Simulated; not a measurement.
# Lu2Cl2O2, r2SCAN: a self-consistent calculation at fixed positions

Program: an electronic-structure code (development build), plane waves with its own PAW datasets. The cell is a known structure type with other elements put in, at an estimated volume. It was generated, and needn't be a real material.

## Input

Lengths are in Å, energies in eV and positions fractional. Keys for the starting density, mixing and convergence are left out.

```yaml
crystal:
  lattice:
    - [3.556653, 0.0, 0.0]
    - [0.0, 3.556653, 0.0]
    - [0.0, 0.0, 8.470153]
  atoms:
    - { symbol: Lu, position: [0.75, 0.75, 0.38386] }
    - { symbol: Lu, position: [0.25, 0.25, 0.61614] }
    - { symbol: Cl, position: [0.25, 0.25, 0.17918] }
    - { symbol: Cl, position: [0.75, 0.75, 0.82082] }
    - { symbol: O, position: [0.75, 0.25, 0.5] }
    - { symbol: O, position: [0.25, 0.75, 0.5] }
kpoints:
  mp_grid: { grid: [5, 5, 2], shift: [0.0, 0.0, 0.0] }
magnetization:
  spin_polarized: false
scf:
  occupations: { method: fermi_dirac }
  lower_state_search: "off"
hamiltonian:
  pseudopotentials: { kind: paw }
  xc: r2scan
basis:
  ecutwfc: 500
```

## Result

- Free energy: -32804.9053 eV per cell, -5467.4842 eV per atom (its zero depends on the PAW datasets)
- Energy extrapolated to zero smearing: -32804.9053 eV per cell
- Valence electrons: 76
- k-points at the start of the run: 12
- Spin: not polarised

Electrons near each atom are the smooth valence density's integral over a sphere (radii in Å: Lu 1.40, Cl 1.28, O 0.95). The spheres may overlap, only waves up to 11 Å⁻¹ are summed, and the values aren't ionic charges.

| Atom | Electrons |
|---|---|
| Lu 1 | 23.56 |
| Lu 2 | 23.56 |
| Cl 3 | 6.22 |
| Cl 4 | 6.22 |
| O 5 | 6.03 |
| O 6 | 6.03 |

Long-wave Fourier components of the smooth valence density, as the integral over the cell of the density times exp(-iG·r), in electrons:

| h k l | d, Å | Re | Im |
|---|---|---|---|
| 0 0 1 | 8.470 | -41.0 | 0.00 |
| 0 0 2 | 4.235 | 8.93 | 0.00 |
| 0 1 1 | 3.279 | 16.8 | 0.00 |
| 0 1 -1 | 3.279 | -16.8 | 0.00 |
| 1 0 1 | 3.279 | 16.8 | 0.00 |
| 1 0 -1 | 3.279 | -16.8 | 0.00 |
| 0 0 3 | 2.823 | 4.34 | 0.00 |
| 0 1 2 | 2.724 | -37.0 | 0.00 |
| 0 1 -2 | 2.724 | 37.0 | 0.00 |
| 1 0 2 | 2.724 | -37.0 | 0.00 |
| 1 0 -2 | 2.724 | 37.0 | 0.00 |
| 1 1 0 | 2.515 | -27.8 | 0.00 |
| 1 -1 0 | 2.515 | 27.8 | 0.00 |
| 1 1 1 | 2.411 | 12.5 | 0.00 |

This state isn't known to be the ground state.
